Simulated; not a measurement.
# Bi2P2O7C, PBE: a self-consistent calculation at fixed positions

Program: an electronic-structure code (development build), plane waves with its own PAW datasets. The cell is a crystal's, with a point defect. It was generated, and needn't be a real material.

## Input

Lengths are in Å, energies in eV and positions fractional. Keys for the starting density, mixing and convergence are left out.

```yaml
crystal:
  lattice:
    - [0.031765, 4.662714, -0.006274]
    - [5.243524, 0.035499, -0.007691]
    - [-1.501919, 2.328488, -5.556681]
  atoms:
    - { symbol: Bi, position: [0.766136, 0.728225, 0.494812] }
    - { symbol: Bi, position: [0.231995, 0.255127, 0.494101] }
    - { symbol: P, position: [0.996729, 0.983819, 0.996197] }
    - { symbol: P, position: [0.489571, 0.502467, 0.006795] }
    - { symbol: O, position: [0.009856, 0.968946, 0.683058] }
    - { symbol: O, position: [0.171859, 0.533331, 0.324551] }
    - { symbol: O, position: [0.023164, 0.015658, 0.31828] }
    - { symbol: O, position: [0.826504, 0.478883, 0.684629] }
    - { symbol: O, position: [0.337102, 0.186944, 0.886634] }
    - { symbol: C, position: [0.728121, 0.323663, 0.139857] }
    - { symbol: O, position: [0.662656, 0.804361, 0.113433] }
    - { symbol: O, position: [0.272229, 0.693918, 0.890981] }
kpoints:
  mp_grid: { grid: [4, 4, 3], shift: [0.0, 0.0, 0.0] }
magnetization:
  spin_polarized: false
scf:
  occupations: { method: fermi_dirac }
  lower_state_search: "off"
hamiltonian:
  pseudopotentials: { kind: paw }
  xc: pbe
basis:
  ecutwfc: 420
```

## Result

- Free energy: -30516.0738 eV per cell, -2543.0061 eV per atom (its zero depends on the PAW datasets)
- Energy extrapolated to zero smearing: -30516.0302 eV per cell
- Valence electrons: 86
- k-points at the start of the run: 26
- Spin: not polarised

Electrons near each atom are the smooth valence density's integral over a sphere (radii in Å: Bi 1.40, P 1.39, O 0.95, C 1.06). The spheres may overlap, only waves up to 11 Å⁻¹ are summed, and the values aren't ionic charges.

| Atom | Electrons |
|---|---|
| Bi 1 | 13.26 |
| Bi 2 | 13.26 |
| P 3 | 5.77 |
| P 4 | 5.56 |
| O 5 | 5.74 |
| O 6 | 5.89 |
| O 7 | 5.79 |
| O 8 | 5.83 |
| O 9 | 5.62 |
| C 10 | 3.55 |
| O 11 | 5.69 |
| O 12 | 5.72 |

Long-wave Fourier components of the smooth valence density, as its integral over the cell times exp(-iG·r), in electrons:

| h k l | d, Å | Re | Im |
|---|---|---|---|
| 0 0 1 | 5.556 | -11.5 | 0.11 |
| 0 1 0 | 5.060 | -1.27 | 3.44 |
| 0 1 -1 | 4.352 | 1.17 | 1.93 |
| 1 0 1 | 4.303 | -10.8 | -1.50 |
| 1 0 0 | 4.295 | 10.8 | -3.19 |
| 1 1 0 | 3.476 | -9.67 | -1.26 |
| 1 -1 1 | 3.432 | -5.02 | 0.26 |
| 0 1 1 | 3.331 | 3.50 | 1.86 |
| 1 1 1 | 3.143 | 19.2 | 2.55 |
| 1 -1 0 | 3.104 | 22.0 | -1.66 |
| 1 0 2 | 2.904 | 12.3 | -0.83 |
| 1 0 -1 | 2.896 | -12.8 | -1.35 |
| 1 1 -1 | 2.783 | 9.06 | -0.12 |
| 0 0 2 | 2.778 | 7.53 | 3.41 |

This state isn't known to be the ground state.
